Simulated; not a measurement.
# B6Cr2Th, PBE: a self-consistent calculation at fixed positions

Program: an electronic-structure code (development build), plane waves with its own PAW datasets. The cell is a crystal's, with a point defect. It was generated, and needn't be a real material.

## Input

Lengths are in Å, energies in eV and positions fractional. Keys for the starting density, mixing and convergence are left out.

```yaml
crystal:
  lattice:
    - [-1.6205, 3.342455, 4.219174]
    - [3.249663, -0.00628, 0.00822]
    - [1.607393, 3.228849, -4.134599]
  atoms:
    - { symbol: B, position: [0.537465, 0.29715, 0.940809] }
    - { symbol: B, position: [0.069036, 0.318303, 0.46196] }
    - { symbol: Cr, position: [0.464891, 0.709261, 0.070226] }
    - { symbol: B, position: [0.939043, 0.704375, 0.539188] }
    - { symbol: B, position: [0.341319, 0.846071, 0.652313] }
    - { symbol: Cr, position: [0.653936, 0.167066, 0.346577] }
    - { symbol: Th, position: [0.005742, 0.001204, 0.003671] }
    - { symbol: B, position: [0.645575, 0.510637, 0.640803] }
    - { symbol: B, position: [0.358849, 0.494227, 0.362638] }
kpoints:
  mp_grid: { grid: [4, 6, 4], shift: [0.0, 0.0, 0.0] }
magnetization:
  spin_polarized: false
scf:
  occupations: { method: fermi_dirac, width: 0.0176 }
  lower_state_search: "off"
hamiltonian:
  pseudopotentials: { kind: paw }
  xc: pbe
basis:
  ecutwfc: 420
```

## Result

- Free energy: -20921.3554 eV per cell, -2324.5950 eV per atom (its zero depends on the PAW datasets)
- Energy extrapolated to zero smearing: -20921.3526 eV per cell
- Valence electrons: 58
- k-points at the start of the run: 52
- Spin: not polarised

Electrons near each atom are the smooth valence density's integral over a sphere (radii in Å: B 1.15, Cr 1.40, Th 1.40). The spheres may overlap, only waves up to 11 Å⁻¹ are summed, and the values aren't ionic charges.

| Atom | Electrons |
|---|---|
| B 1 | 3.58 |
| B 2 | 3.16 |
| Cr 3 | 15.26 |
| B 4 | 3.14 |
| B 5 | 2.57 |
| Cr 6 | 14.35 |
| Th 7 | 8.76 |
| B 8 | 3.13 |
| B 9 | 3.52 |

Long-wave Fourier components of the smooth valence density, as the integral over the cell of the density times exp(-iG·r), in electrons:

| h k l | d, Å | Re | Im |
|---|---|---|---|
| 1 0 0 | 5.231 | -12.8 | 5.60 |
| 0 0 1 | 5.102 | 5.51 | -12.5 |
| 1 0 -1 | 4.180 | -7.99 | -14.5 |
| 1 0 1 | 3.285 | 0.74 | 1.86 |
| 0 1 0 | 3.034 | 2.60 | 0.79 |
| 1 -1 -1 | 3.023 | 2.68 | 1.07 |
| 1 -1 0 | 2.917 | -4.61 | 7.12 |
| 0 1 1 | 2.908 | -3.16 | 8.48 |
| 2 0 0 | 2.616 | 9.13 | -4.10 |
| 2 0 -1 | 2.589 | 15.6 | 7.56 |
| 0 0 2 | 2.551 | 6.77 | 1.12 |
| 1 0 -2 | 2.542 | 6.99 | -4.69 |
| 1 1 0 | 2.405 | 9.83 | 0.16 |
| 2 -1 -1 | 2.400 | 9.80 | 1.12 |

This state isn't known to be the ground state. Spin polarisation was switched off, and a magnetic state may lie much lower.
